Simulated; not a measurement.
# Cs2RhNiBr6, PBE +U: a self-consistent calculation at fixed positions

Program: an electronic-structure code (development build), plane waves with its own PAW datasets. The cell is a crystal's, with a point defect. It was generated, and needn't be a real material.

## Input

Lengths are in Å, energies in eV and positions fractional. Keys for the starting density, mixing and convergence are left out.

```yaml
crystal:
  lattice:
    - [7.206801, -0.014135, 0.073748]
    - [-3.615641, 6.5492, 0.150465]
    - [0.061552, 0.180547, 6.06613]
  atoms:
    - { symbol: Cs, position: [0.330751, 0.670393, 0.73415] }
    - { symbol: Cs, position: [0.679155, 0.347643, 0.24819] }
    - { symbol: Rh, position: [0.999055, 0.99778, 0.998209], spin: 1.0 }
    - { symbol: Ni, position: [0.998266, 0.014736, 0.485049], spin: -2.0 }
    - { symbol: Br, position: [0.163106, 0.333614, 0.238264] }
    - { symbol: Br, position: [0.821311, 0.145593, 0.74581] }
    - { symbol: Br, position: [0.668649, 0.831412, 0.253568] }
    - { symbol: Br, position: [0.853594, 0.68869, 0.7434] }
    - { symbol: Br, position: [0.16674, 0.849564, 0.2571] }
    - { symbol: Br, position: [0.310595, 0.172478, 0.754302] }
kpoints:
  mp_grid: { grid: [3, 3, 3], shift: [0.0, 0.0, 0.0] }
magnetization:
  spin_polarized: true
scf:
  occupations: { method: tetrahedron }
  lower_state_search: "off"
hamiltonian:
  pseudopotentials: { kind: paw }
  xc: pbe
  hubbard:
    projectors: atomic
    sites:
      - { species: Ni, l: d, u_eff: 6.66 }
      - { species: Rh, l: d, u_eff: 2.77 }
total_charge: -1
basis:
  ecutwfc: 420
```

## Result

- Free energy: -40282.5226 eV per cell, -4028.2523 eV per atom (its zero depends on the PAW datasets)
- Valence electrons: 96
- k-points at the start of the run: 14
- Spin: collinear
- Total spin moment of the cell: about 0.0 μB

Electrons near each atom are the smooth valence density's integral over a sphere (radii in Å: Cs 1.40, Rh 1.40, Ni 1.38, Br 1.40). The spheres may overlap, only waves up to 11 Å⁻¹ are summed, and the values aren't ionic charges. The spin moments are the program's own, from other spheres that don't overlap.

| Atom | Electrons | Spin moment, μB |
|---|---|---|
| Cs 1 | 6.71 | 0.00 |
| Cs 2 | 6.71 | 0.00 |
| Rh 3 | 16.29 | 0.69 |
| Ni 4 | 17.48 | -0.96 |
| Br 5 | 6.19 | 0.05 |
| Br 6 | 6.19 | 0.01 |
| Br 7 | 6.18 | -0.01 |
| Br 8 | 6.20 | 0.06 |
| Br 9 | 6.19 | 0.01 |
| Br 10 | 6.23 | 0.00 |

Long-wave Fourier components of the smooth valence density, as its integral over the cell times exp(-iG·r), in electrons:

| h k l | d, Å | Re | Im |
|---|---|---|---|
| 0 1 0 | 6.534 | 32.2 | -0.52 |
| 1 -1 0 | 6.322 | 32.4 | 1.96 |
| 1 0 0 | 6.297 | 32.6 | 0.00 |
| 0 0 1 | 6.058 | -2.30 | -1.41 |
| 0 1 1 | 4.577 | -3.64 | 0.16 |
| 1 0 1 | 4.470 | -0.35 | -1.11 |
| 1 -1 -1 | 4.396 | -0.13 | -0.86 |
| 1 -1 1 | 4.352 | -2.89 | -2.82 |
| 0 1 -1 | 4.318 | -0.62 | 0.60 |
| 1 0 -1 | 4.268 | -3.49 | 0.76 |
| 1 -2 0 | 3.735 | 27.5 | 3.27 |
| 1 1 0 | 3.720 | 27.6 | -0.77 |
| 2 -1 0 | 3.603 | 27.4 | -0.20 |
| 0 2 0 | 3.267 | 12.7 | -1.34 |

This state isn't known to be the ground state.
